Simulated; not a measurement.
# Co2RbO6Na7, a composed functional: a self-consistent calculation at fixed positions

Program: an electronic-structure code (development build), plane waves with its own PAW datasets. The cell is strained, with displaced atoms. It was generated, and needn't be a real material.

## Input

Lengths are in Å, energies in eV and positions fractional. Keys for the starting density, mixing and convergence are left out.

```yaml
crystal:
  lattice:
    - [0.066887, 4.263207, 0.01141]
    - [5.573673, -2.048706, -0.051133]
    - [0.290934, -0.024974, -10.650021]
  atoms:
    - { symbol: Co, position: [0.567711, 0.167736, 0.755937] }
    - { symbol: Co, position: [0.423544, 0.834782, 0.239678] }
    - { symbol: Rb, position: [0.993665, 0.007513, 0.999762] }
    - { symbol: O, position: [0.676831, 0.353766, 0.607615] }
    - { symbol: O, position: [0.328862, 0.645897, 0.395533] }
    - { symbol: O, position: [0.302611, 0.632216, 0.110332] }
    - { symbol: O, position: [0.692571, 0.365063, 0.897342] }
    - { symbol: Na, position: [0.271509, 0.546945, 0.901479] }
    - { symbol: Na, position: [0.74461, 0.467057, 0.096953] }
    - { symbol: Na, position: [0.507315, 0.003433, 0.500239] }
    - { symbol: Na, position: [0.849492, 0.707821, 0.719756] }
    - { symbol: Na, position: [0.143309, 0.301264, 0.278946] }
    - { symbol: O, position: [0.409871, 0.834219, 0.732965] }
    - { symbol: O, position: [0.59504, 0.165657, 0.263664] }
    - { symbol: Na, position: [0.229906, 0.47223, 0.595963] }
    - { symbol: Na, position: [0.764599, 0.529336, 0.408563] }
kpoints:
  mp_grid: { grid: [5, 3, 2], shift: [0.5, 0.5, 0.5] }
magnetization:
  spin_polarized: false
scf:
  occupations: { method: fermi_dirac }
  lower_state_search: "off"
hamiltonian:
  pseudopotentials: { kind: paw }
  xc: { exchange: r2scan, correlation: pbe }
basis:
  ecutwfc: 500
```

## Result

- Free energy: -27373.9920 eV per cell, -1710.8745 eV per atom (its zero depends on the PAW datasets)
- Energy extrapolated to zero smearing: -27373.7980 eV per cell
- Valence electrons: 142
- k-points at the start of the run: 15
- Spin: not polarised

Electrons near each atom are the smooth valence density's integral over a sphere (radii in Å: Co 1.39, Rb 1.40, O 0.95, Na 1.40). The spheres may overlap, only waves up to 11 Å⁻¹ are summed, and the values aren't ionic charges.

| Atom | Electrons |
|---|---|
| Co 1 | 17.03 |
| Co 2 | 17.09 |
| Rb 3 | 7.47 |
| O 4 | 5.69 |
| O 5 | 5.67 |
| O 6 | 5.67 |
| O 7 | 5.64 |
| Na 8 | 8.43 |
| Na 9 | 8.47 |
| Na 10 | 8.32 |
| Na 11 | 8.46 |
| Na 12 | 8.46 |
| O 13 | 5.65 |
| O 14 | 5.65 |
| Na 15 | 8.51 |
| Na 16 | 8.51 |

Long-wave Fourier components of the smooth valence density, as its integral over the cell times exp(-iG·r), in electrons:

| h k l | d, Å | Re | Im |
|---|---|---|---|
| 0 0 1 | 10.647 | -3.31 | 0.16 |
| 0 1 0 | 5.602 | -14.6 | 0.18 |
| 0 0 2 | 5.324 | -25.0 | -1.47 |
| 0 1 1 | 5.032 | 11.4 | 0.45 |
| 0 1 -1 | 4.886 | -12.0 | -0.02 |
| 1 0 0 | 4.024 | -35.2 | 0.33 |
| 1 -1 0 | 3.943 | -36.8 | 0.53 |
| 0 1 2 | 3.929 | -13.1 | -0.43 |
| 0 1 -2 | 3.792 | -18.8 | -0.01 |
| 1 0 1 | 3.774 | -3.77 | -1.21 |
| 1 0 -1 | 3.755 | 22.4 | 0.63 |
| 1 -1 -1 | 3.719 | -9.77 | -0.92 |
| 1 -1 1 | 3.677 | 24.7 | 1.15 |
| 0 0 3 | 3.549 | 3.26 | 0.06 |

This state isn't known to be the ground state.
